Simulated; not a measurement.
# Hf2Ga2Te2, a composed functional: a self-consistent calculation at fixed positions

Program: an electronic-structure code (development build), plane waves with its own PAW datasets. The cell is a known structure type with other elements put in, then strained and with its atoms displaced. It was generated, and needn't be a real material.

## Input

Lengths are in Å, energies in eV and positions fractional. Keys for the starting density, mixing and convergence are left out.

```yaml
crystal:
  lattice:
    - [3.652103, 0.062238, 0.064878]
    - [0.062238, 3.742817, -0.067233]
    - [0.172007, -0.17825, 10.025183]
  atoms:
    - { symbol: Hf, position: [0.962881, 0.493382, 0.21014] }
    - { symbol: Hf, position: [0.485434, 0.004443, 0.774631] }
    - { symbol: Ga, position: [0.008359, 0.01147, 0.988798] }
    - { symbol: Ga, position: [0.499009, 0.520663, 0.002629] }
    - { symbol: Te, position: [0.044196, 0.499357, 0.645673] }
    - { symbol: Te, position: [0.474914, 0.984724, 0.361729] }
kpoints:
  mp_grid: { grid: [3, 3, 1], shift: [0, 0, 0] }
magnetization:
  spin_polarized: false
scf:
  occupations: { method: fermi_dirac }
hamiltonian:
  pseudopotentials: { kind: paw }
  xc: { preset: r2scan0, exx: 0.235 }
basis:
  ecutwfc: 500
```

## Result

The hybrid ran on the mesh above. Its free energy and density were then corrected to a 5×5×2 mesh, by adding the change that an r2SCAN run showed between the two meshes.

- Free energy: -53029.3296 eV per cell, -8838.2216 eV per atom (its zero depends on the PAW datasets)
- Valence electrons: 110
- k-points at the start of the run: 5
- Spin: not polarised

Electrons near each atom are the smooth valence density's integral over a sphere (radii in Å: Hf 1.40, Ga 1.40, Te 1.40). The spheres may overlap, only waves up to 11 Å⁻¹ are summed, and the values aren't ionic charges.

| Atom | Electrons |
|---|---|
| Hf 1 | 23.79 |
| Hf 2 | 23.86 |
| Ga 3 | 12.35 |
| Ga 4 | 12.34 |
| Te 5 | 14.31 |
| Te 6 | 14.23 |

Long-wave Fourier components of the smooth valence density, as its integral over the cell times exp(-iG·r), in electrons:

| h k l | d, Å | Re | Im |
|---|---|---|---|
| 0 0 1 | 10.015 | 16.0 | 1.59 |
| 0 0 2 | 5.008 | -23.3 | -2.37 |
| 0 1 0 | 3.739 | 0.03 | 0.26 |
| 1 0 0 | 3.649 | -0.76 | -2.64 |
| 0 1 -1 | 3.546 | -2.76 | -21.8 |
| 1 0 1 | 3.469 | 9.21 | -16.2 |
| 0 1 1 | 3.462 | -1.41 | 20.9 |
| 1 0 -1 | 3.390 | -4.84 | 22.2 |
| 0 0 3 | 3.338 | 16.1 | -2.83 |
| 0 1 -2 | 3.050 | 0.51 | -32.6 |
| 1 0 2 | 3.001 | 2.24 | -31.4 |
| 0 1 2 | 2.945 | -1.49 | 34.6 |
| 1 0 -2 | 2.900 | -0.62 | 27.4 |
| 1 1 0 | 2.658 | -30.3 | -7.28 |

This state isn't known to be the ground state.
